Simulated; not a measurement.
# NdPt3CsFe2Sb2, a composed functional: a self-consistent calculation at fixed positions

Program: an electronic-structure code (development build), plane waves with its own PAW datasets. The cell is a stack of two films. It was generated, and needn't be a real material.

## Input

Lengths are in Å, energies in eV and positions fractional. Keys for the starting density, mixing and convergence are left out.

```yaml
crystal:
  lattice:
    - [4.091335, 0.073836, 0.132742]
    - [-0.073836, -4.139374, 0.008218]
    - [0.400136, -0.024773, 12.798452]
  atoms:
    - { symbol: Nd, position: [0.397404, 0.667711, 0.240484] }
    - { symbol: Pt, position: [0.915879, 0.647052, 0.092553] }
    - { symbol: Pt, position: [0.415719, 0.148187, 0.082742] }
    - { symbol: Pt, position: [0.967304, 0.148603, 0.249222] }
    - { symbol: Cs, position: [0.60444, 0.450425, 0.746451] }
    - { symbol: Fe, position: [0.649577, 0.959772, 0.443166] }
    - { symbol: Fe, position: [0.12157, 0.445194, 0.435128] }
    - { symbol: Sb, position: [0.12016, 0.970192, 0.908696] }
    - { symbol: Sb, position: [0.153756, 0.99354, 0.588081] }
kpoints:
  mp_grid: { grid: [5, 4, 2], shift: [0.0, 0.0, 0.0] }
magnetization:
  spin_polarized: false
scf:
  occupations: { method: fermi_dirac }
  lower_state_search: "off"
hamiltonian:
  pseudopotentials: { kind: paw }
  xc: { exchange: { slater: 0.17, pbe: 0.83 }, correlation: lyp }
basis:
  ecutwfc: 420
```

## Result

- Free energy: -72066.3734 eV per cell, -8007.3748 eV per atom (its zero depends on the PAW datasets)
- Energy extrapolated to zero smearing: -72065.9608 eV per cell
- Valence electrons: 139
- k-points at the start of the run: 22
- Spin: not polarised

Electrons near each atom are the smooth valence density's integral over a sphere (radii in Å: Nd 1.40, Pt 1.40, Cs 1.40, Fe 1.40, Sb 1.40). The spheres may overlap, only waves up to 11 Å⁻¹ are summed, and the values aren't ionic charges.

| Atom | Electrons |
|---|---|
| Nd 1 | 11.83 |
| Pt 2 | 16.96 |
| Pt 3 | 16.94 |
| Pt 4 | 17.04 |
| Cs 5 | 6.74 |
| Fe 6 | 15.25 |
| Fe 7 | 15.27 |
| Sb 8 | 13.05 |
| Sb 9 | 13.14 |

Long-wave Fourier components of the smooth valence density, as its integral over the cell times exp(-iG·r), in electrons:

| h k l | d, Å | Re | Im |
|---|---|---|---|
| 0 0 1 | 12.779 | 1.22 | -36.9 |
| 0 0 2 | 6.389 | 12.7 | -9.71 |
| 0 0 3 | 4.260 | -15.4 | -11.4 |
| 0 1 0 | 4.137 | 21.2 | -3.32 |
| 1 0 0 | 4.083 | 18.3 | -14.7 |
| 1 0 1 | 3.963 | 3.02 | -4.71 |
| 0 1 1 | 3.943 | -3.91 | 6.68 |
| 0 1 -1 | 3.930 | 2.28 | -1.96 |
| 1 0 -1 | 3.820 | -4.51 | 2.97 |
| 1 0 2 | 3.545 | 0.59 | -2.22 |
| 0 1 2 | 3.482 | 11.3 | 4.01 |
| 0 1 -2 | 3.464 | 9.43 | 3.28 |
| 1 0 -2 | 3.345 | 3.31 | -8.79 |
| 0 0 4 | 3.195 | -2.70 | 6.84 |

This state isn't known to be the ground state.
